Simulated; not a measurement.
# Se4Ho2, PBE +U: a self-consistent calculation at fixed positions

Program: an electronic-structure code (development build), plane waves with its own PAW datasets. The cell is a known structure type with other elements put in, at an estimated volume. It was generated, and needn't be a real material.

## Input

Lengths are in Å, energies in eV and positions fractional. Keys for the starting density, mixing and convergence are left out.

```yaml
crystal:
  lattice:
    - [4.145353, 0.0, 0.0]
    - [0.0, 4.145353, 0.0]
    - [0.0, 0.0, 8.469838]
  atoms:
    - { symbol: Se, position: [0.0, 0.0, 0.0] }
    - { symbol: Se, position: [0.5, 0.5, 0.0] }
    - { symbol: Se, position: [0.5, 0.0, 0.63] }
    - { symbol: Se, position: [0.0, 0.5, 0.37] }
    - { symbol: Ho, position: [0.5, 0.0, 0.27] }
    - { symbol: Ho, position: [0.0, 0.5, 0.73] }
kpoints:
  mp_grid: { grid: [4, 4, 2], shift: [0.0, 0.0, 0.5] }
magnetization:
  spin_polarized: true
  magnetic_field: 91.92
scf:
  occupations: { method: fermi_dirac }
hamiltonian:
  pseudopotentials: { kind: paw }
  xc: pbe
  hubbard:
    projectors: all-electron-ortho-atomic
    sites: [{ species: Ho, l: f, u_eff: 6.97 }]
basis:
  ecutwfc: 420
```

## Result

- Free energy: -44522.5994 eV per cell, -7420.4332 eV per atom (its zero depends on the PAW datasets)
- Energy extrapolated to zero smearing: -44522.5879 eV per cell
- Valence electrons: 106
- k-points at the start of the run: 16 (the crystal's symmetry wasn't imposed)
- Spin: collinear
- Total spin moment of the cell: about 8.0 μB

Electrons near each atom are the smooth valence density's integral over a sphere (radii in Å: Se 1.40, Ho 1.40). The spheres may overlap, only waves up to 11 Å⁻¹ are summed, and the values aren't ionic charges. The spin moments are the program's own, from other spheres that don't overlap.

| Atom | Electrons | Spin moment, μB |
|---|---|---|
| Se 1 | 14.92 | -0.02 |
| Se 2 | 14.92 | -0.02 |
| Se 3 | 15.05 | -0.03 |
| Se 4 | 15.05 | -0.03 |
| Ho 5 | 18.64 | 4.02 |
| Ho 6 | 18.64 | 4.02 |

Long-wave Fourier components of the smooth valence density, as its integral over the cell times exp(-iG·r), in electrons:

| h k l | d, Å | Re | Im |
|---|---|---|---|
| 0 0 1 | 8.470 | 4.57 | 0.00 |
| 0 0 2 | 4.235 | -6.97 | 0.00 |
| 0 1 1 | 3.723 | 0.00 | -12.1 |
| 0 1 -1 | 3.723 | 0.00 | 12.1 |
| 1 0 1 | 3.723 | 0.00 | 12.1 |
| 1 0 -1 | 3.723 | 0.00 | -12.1 |
| 0 1 2 | 2.962 | 0.00 | -15.1 |
| 0 1 -2 | 2.962 | 0.00 | 15.1 |
| 1 0 2 | 2.962 | 0.00 | 15.1 |
| 1 0 -2 | 2.962 | 0.00 | -15.1 |
| 1 1 0 | 2.931 | -26.4 | 0.00 |
| 1 -1 0 | 2.931 | -26.4 | 0.00 |
| 0 0 3 | 2.823 | 46.2 | 0.00 |
| 1 1 1 | 2.770 | 37.9 | 0.00 |

This state isn't known to be the ground state. An open f shell has many self-consistent states, and a run often ends in a higher one.
